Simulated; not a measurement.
# Cl6HfCs2, PBE with spin-orbit coupling: a self-consistent calculation at fixed positions

Program: an electronic-structure code (development build), plane waves with its own PAW datasets. The cell is a known structure type with other elements put in, at an estimated volume. It was generated, and needn't be a real material.

## Input

Lengths are in Å, energies in eV and positions fractional. Keys for the starting density, mixing and convergence are left out.

```yaml
crystal:
  lattice:
    - [0.0, 5.2078, 5.2078]
    - [5.2078, 0.0, 5.2078]
    - [5.2078, 5.2078, 0.0]
  atoms:
    - { symbol: Cl, position: [0.7563, 0.2437, 0.2437] }
    - { symbol: Cl, position: [0.2437, 0.7563, 0.2437] }
    - { symbol: Cl, position: [0.2437, 0.7563, 0.7563] }
    - { symbol: Cl, position: [0.7563, 0.2437, 0.7563] }
    - { symbol: Cl, position: [0.2437, 0.2437, 0.7563] }
    - { symbol: Cl, position: [0.7563, 0.7563, 0.2437] }
    - { symbol: Hf, position: [0.0, 0.0, 0.0] }
    - { symbol: Cs, position: [0.25, 0.25, 0.25] }
    - { symbol: Cs, position: [0.75, 0.75, 0.75] }
kpoints:
  mp_grid: { grid: [3, 3, 3], shift: [0.0, 0.0, 0.0] }
magnetization:
  noncollinear: true
  spin_orbit: true
scf:
  occupations: { method: fermi_dirac, width: 0.0521 }
hamiltonian:
  pseudopotentials: { kind: paw_fr }
  xc: pbe
basis:
  ecutwfc: 420
```

## Result

- Free energy: -33585.1206 eV per cell, -3731.6801 eV per atom (its zero depends on the PAW datasets)
- Energy extrapolated to zero smearing: -33585.1206 eV per cell
- Valence electrons: 86
- k-points at the start of the run: 4
- Spin: spinor wavefunctions, with every site's spin moment under 0.01 μB

Electrons near each atom are the smooth valence density's integral over a sphere (radii in Å: Cl 1.28, Hf 1.40, Cs 1.40). The spheres may overlap, only waves up to 11 Å⁻¹ are summed, and the values aren't ionic charges.

| Atom | Electrons |
|---|---|
| Cl 1 | 6.22 |
| Cl 2 | 6.22 |
| Cl 3 | 6.22 |
| Cl 4 | 6.22 |
| Cl 5 | 6.22 |
| Cl 6 | 6.22 |
| Hf 7 | 23.74 |
| Cs 8 | 6.68 |
| Cs 9 | 6.68 |

Long-wave Fourier components of the smooth valence density, as its integral over the cell times exp(-iG·r), in electrons:

| h k l | d, Å | Re | Im |
|---|---|---|---|
| 0 0 1 | 6.013 | 24.3 | 0.00 |
| 0 1 0 | 6.013 | 24.3 | 0.00 |
| 1 0 0 | 6.013 | 24.3 | 0.00 |
| 1 1 1 | 6.013 | 24.3 | 0.00 |
| 0 1 1 | 5.208 | 21.4 | 0.00 |
| 1 0 1 | 5.208 | 21.4 | 0.00 |
| 1 1 0 | 5.208 | 21.4 | 0.00 |
| 0 1 -1 | 3.683 | 18.8 | 0.00 |
| 1 0 -1 | 3.683 | 18.8 | 0.00 |
| 1 1 2 | 3.683 | 18.8 | 0.00 |
| 1 2 1 | 3.683 | 18.8 | 0.00 |
| 1 -1 0 | 3.683 | 18.8 | 0.00 |
| 2 1 1 | 3.683 | 18.8 | 0.00 |
| 0 1 2 | 3.140 | 17.4 | 0.00 |

This state isn't known to be the ground state.
